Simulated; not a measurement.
# NiO3La, PBE +U: a self-consistent calculation at fixed positions

Program: an electronic-structure code (development build), plane waves with its own PAW datasets. The cell is a known structure type with other elements put in, at an estimated volume. It was generated, and needn't be a real material.

## Input

Lengths are in Å, energies in eV and positions fractional. Keys for the starting density, mixing and convergence are left out.

```yaml
crystal:
  lattice:
    - [3.83143268, 0.0, 0.0]
    - [0.0, 3.83143268, 0.0]
    - [0.0, 0.0, 3.83143268]
  atoms:
    - { symbol: Ni, position: [0.0, 0.0, 0.0], spin: 2.0 }
    - { symbol: O, position: [0.5, 0.0, 0.0] }
    - { symbol: O, position: [0.0, 0.5, 0.0] }
    - { symbol: O, position: [0.0, 0.0, 0.5] }
    - { symbol: La, position: [0.5, 0.5, 0.5] }
kpoints:
  mp_grid: { grid: [5, 5, 5], shift: [0.5, 0.5, 0.5] }
magnetization:
  spin_polarized: true
scf:
  occupations: { method: fermi_dirac }
hamiltonian:
  pseudopotentials: { kind: paw }
  xc: pbe
  hubbard:
    sites: [{ species: Ni, l: d, u_eff: 2.31 }]
    projectors: all-electron-ortho-atomic
basis:
  ecutwfc: 420
```

## Result

- Free energy: -13794.2815 eV per cell, -2758.8563 eV per atom (its zero depends on the PAW datasets)
- Energy extrapolated to zero smearing: -13794.2734 eV per cell
- Valence electrons: 47
- k-points at the start of the run: 10
- Spin: collinear
- Total spin moment of the cell: about 1.0 μB

Electrons near each atom are the smooth valence density's integral over a sphere (radii in Å: Ni 1.38, O 0.95, La 1.40). The spheres may overlap, only waves up to 11 Å⁻¹ are summed, and the values aren't ionic charges. The spin moments are the program's own, from other spheres that don't overlap.

| Atom | Electrons | Spin moment, μB |
|---|---|---|
| Ni 1 | 18.68 | 0.98 |
| O 2 | 5.68 | -0.01 |
| O 3 | 5.68 | -0.01 |
| O 4 | 5.68 | -0.01 |
| La 5 | 8.14 | 0.00 |

Eigenvalues of the Hubbard occupation matrices (spin up; spin down):

- Ni 1 3d: 0.81 0.81 0.99 0.99 0.99; 0.32 0.32 0.99 0.99 0.99

Long-wave Fourier components of the smooth valence density, as its integral over the cell times exp(-iG·r), in electrons:

| h k l | d, Å | Re | Im |
|---|---|---|---|
| 0 0 1 | 3.831 | 14.2 | 0.00 |
| 0 1 0 | 3.831 | 14.2 | 0.00 |
| 1 0 0 | 3.831 | 14.2 | 0.00 |
| 0 1 1 | 2.709 | 11.9 | 0.00 |
| 0 1 -1 | 2.709 | 11.9 | 0.00 |
| 1 0 1 | 2.709 | 11.9 | 0.00 |
| 1 0 -1 | 2.709 | 11.9 | 0.00 |
| 1 1 0 | 2.709 | 11.9 | 0.00 |
| 1 -1 0 | 2.709 | 11.9 | 0.00 |
| 1 1 1 | 2.212 | -1.07 | 0.00 |
| 1 1 -1 | 2.212 | -1.07 | 0.00 |
| 1 -1 1 | 2.212 | -1.07 | 0.00 |
| 1 -1 -1 | 2.212 | -1.07 | 0.00 |
| 0 0 2 | 1.916 | 19.7 | 0.00 |

This state isn't known to be the ground state.
